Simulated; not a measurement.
# NaCrSe2K3GaF6, r2SCAN: a self-consistent calculation at fixed positions

Program: an electronic-structure code (development build), plane waves with its own PAW datasets. The cell is a stack of two films. It was generated, and needn't be a real material.

## Input

Lengths are in Å, energies in eV and positions fractional. Keys for the starting density, mixing and convergence are left out.

```yaml
crystal:
  lattice:
    - [6.678448, 0.065533, 0.14873]
    - [-0.923057, 6.121192, 0.050293]
    - [0.146508, 0.076735, 6.479444]
  atoms:
    - { symbol: Na, position: [0.329526, 0.840559, 0.147244] }
    - { symbol: Cr, position: [0.884957, 0.346638, 0.169591] }
    - { symbol: Se, position: [0.637406, 0.623219, 0.155375] }
    - { symbol: Se, position: [0.01731, 0.058587, 0.163515] }
    - { symbol: K, position: [0.639123, 0.816491, 0.524667] }
    - { symbol: K, position: [0.151804, 0.303243, 0.51322] }
    - { symbol: K, position: [0.628405, 0.322766, 0.847482] }
    - { symbol: Ga, position: [0.139928, 0.828734, 0.807659] }
    - { symbol: F, position: [0.940627, 0.048114, 0.827108] }
    - { symbol: F, position: [0.956776, 0.665167, 0.833684] }
    - { symbol: F, position: [0.323955, 0.637827, 0.824689] }
    - { symbol: F, position: [0.342909, 0.038771, 0.829331] }
    - { symbol: F, position: [0.159165, 0.818691, 0.568751] }
    - { symbol: F, position: [0.639432, 0.341278, 0.475674] }
kpoints:
  mp_grid: { grid: [3, 3, 3], shift: [0.0, 0.0, 0.5] }
magnetization:
  spin_polarized: false
scf:
  occupations: { method: fermi_dirac }
  lower_state_search: "off"
hamiltonian:
  pseudopotentials: { kind: paw }
  xc: r2scan
total_charge: 2
basis:
  ecutwfc: 500
```

## Result

- Free energy: -29114.6230 eV per cell, -2079.6159 eV per atom (its zero depends on the PAW datasets)
- Energy extrapolated to zero smearing: -29114.5348 eV per cell
- Valence electrons: 135
- k-points at the start of the run: 14
- Spin: not polarised

Electrons near each atom are the smooth valence density's integral over a sphere (radii in Å: Na 1.40, Cr 1.40, Se 1.40, K 1.40, Ga 1.40, F 0.96). The spheres may overlap, only waves up to 11 Å⁻¹ are summed, and the values aren't ionic charges.

| Atom | Electrons |
|---|---|
| Na 1 | 8.37 |
| Cr 2 | 13.08 |
| Se 3 | 14.84 |
| Se 4 | 15.08 |
| K 5 | 7.85 |
| K 6 | 7.82 |
| K 7 | 7.93 |
| Ga 8 | 16.59 |
| F 9 | 6.69 |
| F 10 | 7.01 |
| F 11 | 6.75 |
| F 12 | 6.79 |
| F 13 | 6.95 |
| F 14 | 6.61 |

Long-wave Fourier components of the smooth valence density, as its integral over the cell times exp(-iG·r), in electrons:

| h k l | d, Å | Re | Im |
|---|---|---|---|
| 1 0 0 | 6.608 | 17.2 | -1.03 |
| 0 0 1 | 6.473 | 19.9 | 2.66 |
| 0 1 0 | 6.129 | 7.40 | 12.4 |
| 1 -1 0 | 4.845 | 1.71 | -14.2 |
| 1 0 1 | 4.739 | 29.1 | 2.06 |
| 1 0 -1 | 4.518 | -13.4 | 1.04 |
| 0 1 1 | 4.502 | -9.77 | 13.7 |
| 0 1 -1 | 4.400 | 16.1 | -2.56 |
| 1 1 0 | 4.209 | 35.1 | -32.1 |
| 1 -1 1 | 3.910 | 18.2 | -18.6 |
| 1 -1 -1 | 3.848 | -19.4 | 6.83 |
| 1 1 1 | 3.606 | -18.2 | -9.65 |
| 1 1 -1 | 3.457 | 47.6 | -17.9 |
| 2 0 0 | 3.304 | 1.99 | -17.6 |

This state isn't known to be the ground state.
